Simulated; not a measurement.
# In9Cs3, PBE: a self-consistent calculation at fixed positions

Program: an electronic-structure code (development build), plane waves with its own PAW datasets. The cell is a slab in vacuum. It was generated, and needn't be a real material.

## Input

Lengths are in Å, energies in eV and positions fractional. Keys for the starting density, mixing and convergence are left out.

```yaml
crystal:
  lattice:
    - [6.86444, 0.0, 0.0]
    - [-0.016191, 6.932412, 0.0]
    - [0.0, 0.0, 15.469669]
  atoms:
    - { symbol: In, position: [0.891682, 0.539031, 0.287167] }
    - { symbol: In, position: [0.168481, 0.878124, 0.528927] }
    - { symbol: In, position: [0.889919, 0.16839, 0.308245] }
    - { symbol: In, position: [0.565899, 0.869107, 0.523991] }
    - { symbol: In, position: [0.880735, 0.914671, 0.414971] }
    - { symbol: In, position: [0.880866, 0.678371, 0.10917] }
    - { symbol: In, position: [0.561613, 0.399094, 0.175776] }
    - { symbol: In, position: [0.892466, 0.080274, 0.101625] }
    - { symbol: In, position: [0.162193, 0.400423, 0.167784] }
    - { symbol: Cs, position: [0.372575, 0.852702, 0.264172] }
    - { symbol: Cs, position: [0.382689, 0.898185, 0.005347] }
    - { symbol: Cs, position: [0.363622, 0.361522, 0.423239] }
kpoints:
  mp_grid: { grid: [3, 3, 1], shift: [0.0, 0.5, 0.0] }
magnetization:
  spin_polarized: false
scf:
  occupations: { method: fermi_dirac }
  lower_state_search: "off"
hamiltonian:
  pseudopotentials: { kind: paw }
  xc: pbe
basis:
  ecutwfc: 420
```

## Result

- Free energy: -67390.3640 eV per cell, -5615.8637 eV per atom (its zero depends on the PAW datasets)
- Energy extrapolated to zero smearing: -67390.2590 eV per cell
- Valence electrons: 144
- k-points at the start of the run: 5
- Spin: not polarised

Electrons near each atom are the smooth valence density's integral over a sphere (radii in Å: In 1.40, Cs 1.40). The spheres may overlap, only waves up to 11 Å⁻¹ are summed, and the values aren't ionic charges.

| Atom | Electrons |
|---|---|
| In 1 | 11.57 |
| In 2 | 11.45 |
| In 3 | 11.64 |
| In 4 | 11.42 |
| In 5 | 11.68 |
| In 6 | 11.47 |
| In 7 | 11.43 |
| In 8 | 11.40 |
| In 9 | 11.52 |
| Cs 10 | 6.70 |
| Cs 11 | 6.68 |
| Cs 12 | 6.68 |

Long-wave Fourier components of the smooth valence density, as its integral over the cell times exp(-iG·r), in electrons:

| h k l | d, Å | Re | Im |
|---|---|---|---|
| 0 0 1 | 15.470 | -11.3 | -77.2 |
| 0 0 2 | 7.735 | 5.60 | -20.0 |
| 0 1 0 | 6.932 | 12.2 | 10.7 |
| 1 0 0 | 6.864 | 19.7 | 11.7 |
| 0 1 1 | 6.326 | -30.7 | 1.51 |
| 0 1 -1 | 6.326 | -7.43 | -27.0 |
| 1 0 1 | 6.274 | 19.4 | -17.1 |
| 1 0 -1 | 6.274 | -12.2 | 24.3 |
| 0 1 2 | 5.162 | 36.2 | 33.8 |
| 0 1 -2 | 5.162 | 31.5 | 16.0 |
| 0 0 3 | 5.157 | -24.5 | -5.84 |
| 1 0 2 | 5.134 | -12.4 | -7.59 |
| 1 0 -2 | 5.134 | -6.60 | -9.73 |
| 1 -1 0 | 4.883 | 3.62 | 5.07 |

This state isn't known to be the ground state.
